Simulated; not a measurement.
# TaF6Cs2Tl, r2SCAN: a self-consistent calculation at fixed positions

Program: an electronic-structure code (development build), plane waves with its own PAW datasets. The cell is a known structure type with other elements put in, at an estimated volume. It was generated, and needn't be a real material.

## Input

Lengths are in Å, energies in eV and positions fractional. Keys for the starting density, mixing and convergence are left out.

```yaml
crystal:
  lattice:
    - [0.0, 4.600885, 4.600885]
    - [4.600885, 0.0, 4.600885]
    - [4.600885, 4.600885, 0.0]
  atoms:
    - { symbol: Ta, position: [0.0, 0.0, 0.0] }
    - { symbol: F, position: [0.79, 0.21, 0.21] }
    - { symbol: F, position: [0.21, 0.79, 0.21] }
    - { symbol: F, position: [0.21, 0.79, 0.79] }
    - { symbol: F, position: [0.79, 0.21, 0.79] }
    - { symbol: F, position: [0.21, 0.21, 0.79] }
    - { symbol: F, position: [0.79, 0.79, 0.21] }
    - { symbol: Cs, position: [0.25, 0.25, 0.25] }
    - { symbol: Cs, position: [0.75, 0.75, 0.75] }
    - { symbol: Tl, position: [0.5, 0.5, 0.5] }
kpoints:
  mp_grid: { grid: [4, 4, 4], shift: [0.0, 0.0, 0.0] }
magnetization:
  spin_polarized: false
scf:
  occupations: { method: gaussian, width: 0.1454 }
  lower_state_search: "off"
hamiltonian:
  pseudopotentials: { kind: paw }
  xc: r2scan
basis:
  ecutwfc: 500
```

## Result

- Free energy: -37641.6941 eV per cell, -3764.1694 eV per atom (its zero depends on the PAW datasets)
- Energy extrapolated to zero smearing: -37641.6159 eV per cell
- Valence electrons: 86
- k-points at the start of the run: 8
- Spin: not polarised

Electrons near each atom are the smooth valence density's integral over a sphere (radii in Å: Ta 1.40, F 0.96, Cs 1.40, Tl 1.40). The spheres may overlap, only waves up to 11 Å⁻¹ are summed, and the values aren't ionic charges.

| Atom | Electrons |
|---|---|
| Ta 1 | 12.25 |
| F 2 | 6.79 |
| F 3 | 6.79 |
| F 4 | 6.79 |
| F 5 | 6.79 |
| F 6 | 6.79 |
| F 7 | 6.79 |
| Cs 8 | 6.70 |
| Cs 9 | 6.70 |
| Tl 10 | 11.24 |

Long-wave Fourier components of the smooth valence density, as its integral over the cell times exp(-iG·r), in electrons:

| h k l | d, Å | Re | Im |
|---|---|---|---|
| 0 0 1 | 5.313 | 9.32 | 0.00 |
| 0 1 0 | 5.313 | 9.32 | 0.00 |
| 1 0 0 | 5.313 | 9.32 | 0.00 |
| 1 1 1 | 5.313 | 9.32 | 0.00 |
| 0 1 1 | 4.601 | 22.5 | 0.00 |
| 1 0 1 | 4.601 | 22.5 | 0.00 |
| 1 1 0 | 4.601 | 22.5 | 0.00 |
| 0 1 -1 | 3.253 | 12.9 | 0.00 |
| 1 0 -1 | 3.253 | 12.9 | 0.00 |
| 1 1 2 | 3.253 | 12.9 | 0.00 |
| 1 2 1 | 3.253 | 12.9 | 0.00 |
| 1 -1 0 | 3.253 | 12.9 | 0.00 |
| 2 1 1 | 3.253 | 12.9 | 0.00 |
| 0 1 2 | 2.774 | -2.38 | 0.00 |

This state isn't known to be the ground state.
